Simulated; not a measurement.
# InKCs2F6, PBE: a self-consistent calculation at fixed positions

Program: an electronic-structure code (development build), plane waves with its own PAW datasets. The cell is a known structure type with other elements put in, then strained and with its atoms displaced. It was generated, and needn't be a real material.

## Input

Lengths are in Å, energies in eV and positions fractional. Keys for the starting density, mixing and convergence are left out.

```yaml
crystal:
  lattice:
    - [0.001307, 6.327506, -0.001367]
    - [6.327862, 0.001307, -0.000763]
    - [3.165125, 3.165375, -4.483637]
  atoms:
    - { symbol: In, position: [0.974699, 0.957769, 0.025712] }
    - { symbol: K, position: [0.518463, 0.507746, 0.978865] }
    - { symbol: Cs, position: [0.77494, 0.253469, 0.45754] }
    - { symbol: Cs, position: [0.265964, 0.763112, 0.512934] }
    - { symbol: F, position: [0.261974, 0.8144, 0.989901] }
    - { symbol: F, position: [0.804322, 0.746372, 0.015113] }
    - { symbol: F, position: [0.731354, 0.210673, 0.003483] }
    - { symbol: F, position: [0.191195, 0.277866, 0.968575] }
    - { symbol: F, position: [0.203566, 0.241349, 0.574232] }
    - { symbol: F, position: [0.778259, 0.719353, 0.479414] }
kpoints:
  mp_grid: { grid: [4, 4, 4], shift: [0.0, 0.0, 0.0] }
magnetization:
  spin_polarized: false
scf:
  occupations: { method: fermi_dirac }
  lower_state_search: "off"
hamiltonian:
  pseudopotentials: { kind: paw }
  xc: pbe
basis:
  ecutwfc: 420
```

## Result

- Free energy: -23335.9335 eV per cell, -2333.5933 eV per atom (its zero depends on the PAW datasets)
- Energy extrapolated to zero smearing: -23335.9335 eV per cell
- Valence electrons: 82
- k-points at the start of the run: 36
- Spin: not polarised

Electrons near each atom are the smooth valence density's integral over a sphere (radii in Å: In 1.40, K 1.40, Cs 1.40, F 0.96). The spheres may overlap, only waves up to 11 Å⁻¹ are summed, and the values aren't ionic charges.

| Atom | Electrons |
|---|---|
| In 1 | 12.28 |
| K 2 | 8.01 |
| Cs 3 | 6.72 |
| Cs 4 | 6.72 |
| F 5 | 6.74 |
| F 6 | 6.86 |
| F 7 | 6.71 |
| F 8 | 6.70 |
| F 9 | 6.72 |
| F 10 | 6.74 |

Long-wave Fourier components of the smooth valence density, as its integral over the cell times exp(-iG·r), in electrons:

| h k l | d, Å | Re | Im |
|---|---|---|---|
| 1 0 1 | 5.171 | 11.3 | 0.08 |
| 0 1 1 | 5.170 | 9.73 | -0.14 |
| 0 1 0 | 5.169 | 5.14 | 2.50 |
| 1 0 0 | 5.168 | 9.75 | 2.52 |
| 0 0 1 | 4.483 | 19.1 | 1.36 |
| 1 1 1 | 4.475 | 18.5 | 3.02 |
| 1 -1 0 | 4.473 | 16.9 | -1.65 |
| 1 1 2 | 3.168 | 10.2 | 2.38 |
| 1 -1 1 | 3.167 | 6.80 | 1.07 |
| 1 1 0 | 3.166 | 7.26 | -0.79 |
| 1 -1 -1 | 3.166 | 9.76 | -3.11 |
| 0 2 1 | 3.164 | 8.81 | 6.14 |
| 2 0 1 | 3.164 | 12.1 | -2.30 |
| 1 0 2 | 2.703 | 3.35 | -0.16 |

This state isn't known to be the ground state.
